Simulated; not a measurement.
# Br2O4Yb2, r2SCAN: a self-consistent calculation at fixed positions

Program: an electronic-structure code (development build), plane waves with its own PAW datasets. The cell is a known structure type with other elements put in, at an estimated volume. It was generated, and needn't be a real material.

## Input

Lengths are in Å, energies in eV and positions fractional. Keys for the starting density, mixing and convergence are left out.

```yaml
crystal:
  lattice:
    - [4.131422, 0.0, 0.0]
    - [2.065711, -10.162534, 0.0]
    - [0.0, 0.0, -4.004642]
  atoms:
    - { symbol: Br, position: [0.18534, 0.62932, 0.75] }
    - { symbol: Br, position: [0.81466, 0.37068, 0.25] }
    - { symbol: O, position: [0.03554, 0.92892, 0.75] }
    - { symbol: O, position: [0.96446, 0.07108, 0.25] }
    - { symbol: Yb, position: [0.92182, 0.15636, 0.75] }
    - { symbol: Yb, position: [0.07818, 0.84364, 0.25] }
    - { symbol: O, position: [0.41922, 0.16156, 0.75] }
    - { symbol: O, position: [0.58078, 0.83844, 0.25] }
kpoints:
  mp_grid: { grid: [5, 2, 5], shift: [0.0, 0.0, 0.5] }
magnetization:
  spin_polarized: false
scf:
  occupations: { method: fermi_dirac }
  lower_state_search: standard
hamiltonian:
  pseudopotentials: { kind: paw }
  xc: r2scan
basis:
  ecutwfc: 500
```

## Result

- Free energy: -35472.4423 eV per cell, -4434.0553 eV per atom (its zero depends on the PAW datasets)
- Energy extrapolated to zero smearing: -35472.1199 eV per cell
- Valence electrons: 86
- k-points at the start of the run: 18
- Spin: not polarised

Electrons near each atom are the smooth valence density's integral over a sphere (radii in Å: Br 1.40, O 0.95, Yb 1.40). The spheres may overlap, only waves up to 11 Å⁻¹ are summed, and the values aren't ionic charges.

| Atom | Electrons |
|---|---|
| Br 1 | 5.94 |
| Br 2 | 5.94 |
| O 3 | 5.55 |
| O 4 | 5.55 |
| Yb 5 | 22.26 |
| Yb 6 | 22.26 |
| O 7 | 5.56 |
| O 8 | 5.56 |

Long-wave Fourier components of the smooth valence density, as its integral over the cell times exp(-iG·r), in electrons:

| h k l | d, Å | Re | Im |
|---|---|---|---|
| 0 1 0 | 10.162 | 33.3 | 0.00 |
| 0 2 0 | 5.081 | -14.1 | 0.00 |
| 1 0 0 | 4.049 | 37.4 | 0.00 |
| 1 1 0 | 4.049 | 37.4 | 0.00 |
| 0 1 1 | 3.726 | 28.7 | 0.00 |
| 0 1 -1 | 3.726 | -28.7 | 0.00 |
| 1 2 0 | 3.527 | 3.78 | 0.00 |
| 1 -1 0 | 3.527 | 3.78 | 0.00 |
| 0 3 0 | 3.388 | -36.1 | 0.00 |
| 0 2 1 | 3.145 | 38.1 | 0.00 |
| 0 2 -1 | 3.145 | -38.1 | 0.00 |
| 1 3 0 | 2.898 | -9.04 | 0.00 |
| 1 -2 0 | 2.898 | -9.04 | 0.00 |
| 1 0 1 | 2.847 | -4.15 | 0.00 |

This state isn't known to be the ground state.
